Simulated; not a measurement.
# As11Ag3, LDA: a self-consistent calculation at fixed positions

Program: an electronic-structure code (development build), plane waves with its own PAW datasets. The cell is a known structure type with other elements put in, then strained and with its atoms displaced. It was generated, and needn't be a real material.

## Input

Lengths are in Å, energies in eV and positions fractional. Keys for the starting density, mixing and convergence are left out.

```yaml
crystal:
  lattice:
    - [6.762906, 3.914791, 0.01297]
    - [6.768725, -3.924804, 0.006564]
    - [3.311381, -0.007367, -6.01348]
  atoms:
    - { symbol: As, position: [0.73036, 0.203158, 0.550206] }
    - { symbol: As, position: [0.22592, 0.738822, 0.549184] }
    - { symbol: As, position: [0.39349, 0.941162, 0.297122] }
    - { symbol: As, position: [0.955647, 0.394688, 0.265171] }
    - { symbol: Ag, position: [0.68034, 0.73793, 0.987823] }
    - { symbol: As, position: [0.197871, 0.1906, 0.060899] }
    - { symbol: As, position: [0.63694, 0.224459, 0.228412] }
    - { symbol: As, position: [0.183699, 0.634693, 0.24072] }
    - { symbol: Ag, position: [0.412939, 0.411373, 0.83516] }
    - { symbol: Ag, position: [0.01104, 0.981447, 0.997945] }
    - { symbol: As, position: [0.388655, 0.078785, 0.493744] }
    - { symbol: As, position: [0.088957, 0.360722, 0.531756] }
    - { symbol: As, position: [0.502257, 0.499291, 0.057449] }
    - { symbol: As, position: [0.939854, 0.894851, 0.708899] }
kpoints:
  mp_grid: { grid: [3, 3, 3], shift: [0.0, 0.5, 0.0] }
magnetization:
  spin_polarized: false
scf:
  occupations: { method: fermi_dirac, width: 0.0672 }
  lower_state_search: "off"
hamiltonian:
  pseudopotentials: { kind: paw }
  xc: lda
basis:
  ecutwfc: 420
```

## Result

- Free energy: -74877.1061 eV per cell, -5348.3647 eV per atom (its zero depends on the PAW datasets)
- Energy extrapolated to zero smearing: -74877.0985 eV per cell
- Valence electrons: 222
- k-points at the start of the run: 14
- Spin: not polarised

Electrons near each atom are the smooth valence density's integral over a sphere (radii in Å: As 1.40, Ag 1.40). The spheres may overlap, only waves up to 11 Å⁻¹ are summed, and the values aren't ionic charges.

| Atom | Electrons |
|---|---|
| As 1 | 14.21 |
| As 2 | 14.66 |
| As 3 | 14.82 |
| As 4 | 14.37 |
| Ag 5 | 18.02 |
| As 6 | 14.41 |
| As 7 | 14.73 |
| As 8 | 14.30 |
| Ag 9 | 18.23 |
| Ag 10 | 18.02 |
| As 11 | 14.65 |
| As 12 | 14.25 |
| As 13 | 15.08 |
| As 14 | 14.72 |

Long-wave Fourier components of the smooth valence density, as its integral over the cell times exp(-iG·r), in electrons:

| h k l | d, Å | Re | Im |
|---|---|---|---|
| 0 1 0 | 6.542 | 4.65 | -17.2 |
| 1 0 0 | 6.539 | -0.89 | -24.8 |
| 0 0 1 | 6.018 | 9.79 | -22.8 |
| 1 1 0 | 5.931 | 18.6 | 11.9 |
| 1 1 1 | 5.864 | -15.0 | 11.7 |
| 0 1 1 | 5.169 | -21.6 | 18.7 |
| 1 0 1 | 5.158 | -17.2 | 19.7 |
| 1 0 -1 | 3.940 | -0.95 | 8.34 |
| 0 1 -1 | 3.937 | -0.21 | 8.47 |
| 1 -1 0 | 3.920 | 5.93 | -1.58 |
| 1 2 1 | 3.855 | 0.80 | -15.4 |
| 2 1 1 | 3.849 | 16.4 | -12.7 |
| 1 2 0 | 3.531 | -5.03 | -0.11 |
| 2 1 0 | 3.530 | -3.15 | 5.34 |

This state isn't known to be the ground state.
